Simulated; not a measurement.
# ReCaSr2O6, PBE +U: a self-consistent calculation at fixed positions

Program: an electronic-structure code (development build), plane waves with its own PAW datasets. The cell is a known structure type with other elements put in, at an estimated volume. It was generated, and needn't be a real material.

## Input

Lengths are in Å, energies in eV and positions fractional. Keys for the starting density, mixing and convergence are left out.

```yaml
crystal:
  lattice:
    - [0.0, 4.20427482, 4.20427482]
    - [4.20427482, 0.0, 4.20427482]
    - [4.20427482, 4.20427482, 0.0]
  symmetry: { detect: false, time_reversal: true }
  atoms:
    - { symbol: Re, position: [0.0, 0.0, 0.0], spin: 1.0 }
    - { symbol: Ca, position: [0.5, 0.5, 0.5] }
    - { symbol: Sr, position: [0.25, 0.25, 0.25] }
    - { symbol: Sr, position: [0.75, 0.75, 0.75] }
    - { symbol: O, position: [0.771152589, 0.228847411, 0.228847411] }
    - { symbol: O, position: [0.228847411, 0.771152589, 0.771152589] }
    - { symbol: O, position: [0.228847411, 0.771152589, 0.228847411] }
    - { symbol: O, position: [0.771152589, 0.228847411, 0.771152589] }
    - { symbol: O, position: [0.228847411, 0.228847411, 0.771152589] }
    - { symbol: O, position: [0.771152589, 0.771152589, 0.228847411] }
kpoints:
  mp_grid: { grid: [4, 4, 4], shift: [0.0, 0.0, 0.0] }
magnetization:
  spin_polarized: true
scf:
  occupations: { method: fermi_dirac, width: 0.0804 }
hamiltonian:
  pseudopotentials: { kind: paw }
  xc: pbe
  hubbard:
    projectors: all-electron-ortho-atomic
    sites: [{ species: Re, l: d, u_eff: 2.57 }]
basis:
  ecutwfc: 420
```

## Result

- Free energy: -23184.7474 eV per cell, -2318.4747 eV per atom (its zero depends on the PAW datasets)
- Energy extrapolated to zero smearing: -23184.7283 eV per cell
- Valence electrons: 81
- k-points at the start of the run: 36
- Spin: collinear
- Total spin moment of the cell: about 1.0 μB

Electrons near each atom are the smooth valence density's integral over a sphere (radii in Å: Re 1.40, Ca 1.40, Sr 1.40, O 0.95). The spheres may overlap, only waves up to 11 Å⁻¹ are summed, and the values aren't ionic charges. The spin moments are the program's own, from other spheres that don't overlap.

| Atom | Electrons | Spin moment, μB |
|---|---|---|
| Re 1 | 14.61 | 0.48 |
| Ca 2 | 8.79 | 0.01 |
| Sr 3 | 7.91 | 0.01 |
| Sr 4 | 7.91 | 0.01 |
| O 5 | 5.70 | 0.00 |
| O 6 | 5.70 | 0.00 |
| O 7 | 5.70 | 0.00 |
| O 8 | 5.70 | 0.00 |
| O 9 | 5.70 | 0.00 |
| O 10 | 5.70 | 0.00 |

Eigenvalues of the Hubbard occupation matrices (spin up; spin down):

- Re 1 5d: 0.44 0.44 0.51 0.51 0.85; 0.34 0.38 0.38 0.42 0.42

Long-wave Fourier components of the smooth valence density, as its integral over the cell times exp(-iG·r), in electrons:

| h k l | d, Å | Re | Im |
|---|---|---|---|
| 0 0 1 | 4.855 | 8.01 | 0.00 |
| 0 1 0 | 4.855 | 8.01 | 0.00 |
| 1 0 0 | 4.855 | 8.01 | 0.00 |
| 1 1 1 | 4.855 | 7.99 | 0.00 |
| 0 1 1 | 4.204 | 15.9 | 0.00 |
| 1 0 1 | 4.204 | 15.9 | 0.00 |
| 1 1 0 | 4.204 | 15.9 | 0.00 |
| 0 1 -1 | 2.973 | 14.3 | 0.00 |
| 1 0 -1 | 2.973 | 14.3 | 0.00 |
| 1 1 2 | 2.973 | 14.2 | 0.00 |
| 1 2 1 | 2.973 | 14.2 | 0.00 |
| 1 -1 0 | 2.973 | 14.3 | 0.00 |
| 2 1 1 | 2.973 | 14.2 | 0.00 |
| 0 1 2 | 2.535 | 0.71 | 0.00 |

This state isn't known to be the ground state.
